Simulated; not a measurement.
# S2Ag, PBE: a self-consistent calculation at fixed positions

Program: an electronic-structure code (development build), plane waves with its own PAW datasets. The cell is a known structure type with other elements put in, at an estimated volume. It was generated, and needn't be a real material.

## Input

Lengths are in Å, energies in eV and positions fractional. Keys for the starting density, mixing and convergence are left out.

```yaml
crystal:
  lattice:
    - [3.363219, 0.0, 0.0]
    - [-1.68161, 2.912634, 0.0]
    - [0.0, -1.941753, 6.265872]
  atoms:
    - { symbol: S, position: [0.25, 0.5, 0.75] }
    - { symbol: S, position: [0.75, 0.5, 0.25] }
    - { symbol: Ag, position: [0.0, 0.0, 0.0] }
kpoints:
  mp_grid: { grid: [6, 6, 3], shift: [0.0, 0.5, 0.0] }
magnetization:
  spin_polarized: false
scf:
  occupations: { method: fermi_dirac }
  lower_state_search: "off"
hamiltonian:
  pseudopotentials: { kind: paw }
  xc: pbe
basis:
  ecutwfc: 420
```

## Result

- Free energy: -9393.0576 eV per cell, -3131.0192 eV per atom (its zero depends on the PAW datasets)
- Energy extrapolated to zero smearing: -9393.0138 eV per cell
- Valence electrons: 31
- k-points at the start of the run: 33
- Spin: not polarised

Electrons near each atom are the smooth valence density's integral over a sphere (radii in Å: S 1.32, Ag 1.40). The spheres may overlap, only waves up to 11 Å⁻¹ are summed, and the values aren't ionic charges.

| Atom | Electrons |
|---|---|
| S 1 | 5.13 |
| S 2 | 5.13 |
| Ag 3 | 18.24 |

Long-wave Fourier components of the smooth valence density, as its integral over the cell times exp(-iG·r), in electrons:

| h k l | d, Å | Re | Im |
|---|---|---|---|
| 0 0 1 | 6.266 | 17.0 | 0.00 |
| 0 0 2 | 3.133 | 7.46 | 0.00 |
| 0 1 -1 | 2.878 | 12.1 | 0.00 |
| 1 0 0 | 2.878 | 12.1 | 0.00 |
| 1 -1 0 | 2.878 | 12.1 | 0.00 |
| 0 1 0 | 2.782 | 7.41 | 0.00 |
| 1 0 -1 | 2.782 | 7.41 | 0.00 |
| 1 -1 1 | 2.782 | 7.41 | 0.00 |
| 0 1 -2 | 2.476 | 14.0 | 0.00 |
| 1 0 1 | 2.476 | 14.0 | 0.00 |
| 1 -1 -1 | 2.476 | 14.0 | 0.00 |
| 1 0 -2 | 2.303 | 9.83 | 0.00 |
| 0 1 1 | 2.303 | 9.83 | 0.00 |
| 1 -1 2 | 2.303 | 9.83 | 0.00 |

This state isn't known to be the ground state.
